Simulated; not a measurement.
# Zr4P8, PBE: a self-consistent calculation at fixed positions

Program: an electronic-structure code (development build), plane waves with its own PAW datasets. The cell is strained, with displaced atoms. It was generated, and needn't be a real material.

## Input

Lengths are in Å, energies in eV and positions fractional. Keys for the starting density, mixing and convergence are left out.

```yaml
crystal:
  lattice:
    - [6.519428, -0.029044, 0.000534]
    - [-0.015703, 3.465156, -0.003708]
    - [0.000719, -0.009234, 8.704181]
  atoms:
    - { symbol: Zr, position: [0.266625, 0.284153, 0.163473] }
    - { symbol: Zr, position: [0.209046, 0.79616, 0.669142] }
    - { symbol: Zr, position: [0.793194, 0.279604, 0.343121] }
    - { symbol: Zr, position: [0.724225, 0.761723, 0.850118] }
    - { symbol: P, position: [0.892915, 0.181408, 0.654206] }
    - { symbol: P, position: [0.610418, 0.718774, 0.127782] }
    - { symbol: P, position: [0.441725, 0.209011, 0.859581] }
    - { symbol: P, position: [0.141836, 0.700957, 0.354062] }
    - { symbol: P, position: [0.943212, 0.239723, 0.030173] }
    - { symbol: P, position: [0.605931, 0.733009, 0.532702] }
    - { symbol: P, position: [0.386969, 0.205666, 0.488174] }
    - { symbol: P, position: [0.090758, 0.701158, 0.000263] }
kpoints:
  mp_grid: { grid: [3, 5, 2], shift: [0.5, 0.5, 0.5] }
magnetization:
  spin_polarized: false
scf:
  occupations: { method: fermi_dirac }
  lower_state_search: "off"
hamiltonian:
  pseudopotentials: { kind: paw }
  xc: pbe
basis:
  ecutwfc: 420
```

## Result

- Free energy: -22787.5202 eV per cell, -1898.9600 eV per atom (its zero depends on the PAW datasets)
- Energy extrapolated to zero smearing: -22787.4786 eV per cell
- Valence electrons: 88
- k-points at the start of the run: 15
- Spin: not polarised

Electrons near each atom are the smooth valence density's integral over a sphere (radii in Å: Zr 1.40, P 1.39). The spheres may overlap, only waves up to 11 Å⁻¹ are summed, and the values aren't ionic charges.

| Atom | Electrons |
|---|---|
| Zr 1 | 10.53 |
| Zr 2 | 10.22 |
| Zr 3 | 10.05 |
| Zr 4 | 10.39 |
| P 5 | 4.76 |
| P 6 | 4.59 |
| P 7 | 4.69 |
| P 8 | 4.82 |
| P 9 | 5.57 |
| P 10 | 4.87 |
| P 11 | 4.96 |
| P 12 | 5.61 |

Long-wave Fourier components of the smooth valence density, as its integral over the cell times exp(-iG·r), in electrons:

| h k l | d, Å | Re | Im |
|---|---|---|---|
| 0 0 1 | 8.704 | 1.51 | 0.03 |
| 1 0 0 | 6.519 | 2.36 | -0.53 |
| 1 0 1 | 5.218 | -1.14 | -0.78 |
| 1 0 -1 | 5.218 | 2.62 | 2.20 |
| 0 0 2 | 4.352 | -4.97 | -0.79 |
| 1 0 2 | 3.620 | -19.3 | 0.07 |
| 1 0 -2 | 3.619 | 17.5 | 2.78 |
| 0 1 0 | 3.465 | -0.04 | 0.10 |
| 2 0 0 | 3.260 | -18.4 | -1.85 |
| 0 1 -1 | 3.222 | 14.3 | -5.17 |
| 0 1 1 | 3.217 | -17.5 | 6.99 |
| 1 -1 0 | 3.071 | 0.34 | 0.23 |
| 2 0 1 | 3.053 | 4.75 | -0.31 |
| 2 0 -1 | 3.052 | -1.64 | -3.26 |

This state isn't known to be the ground state.
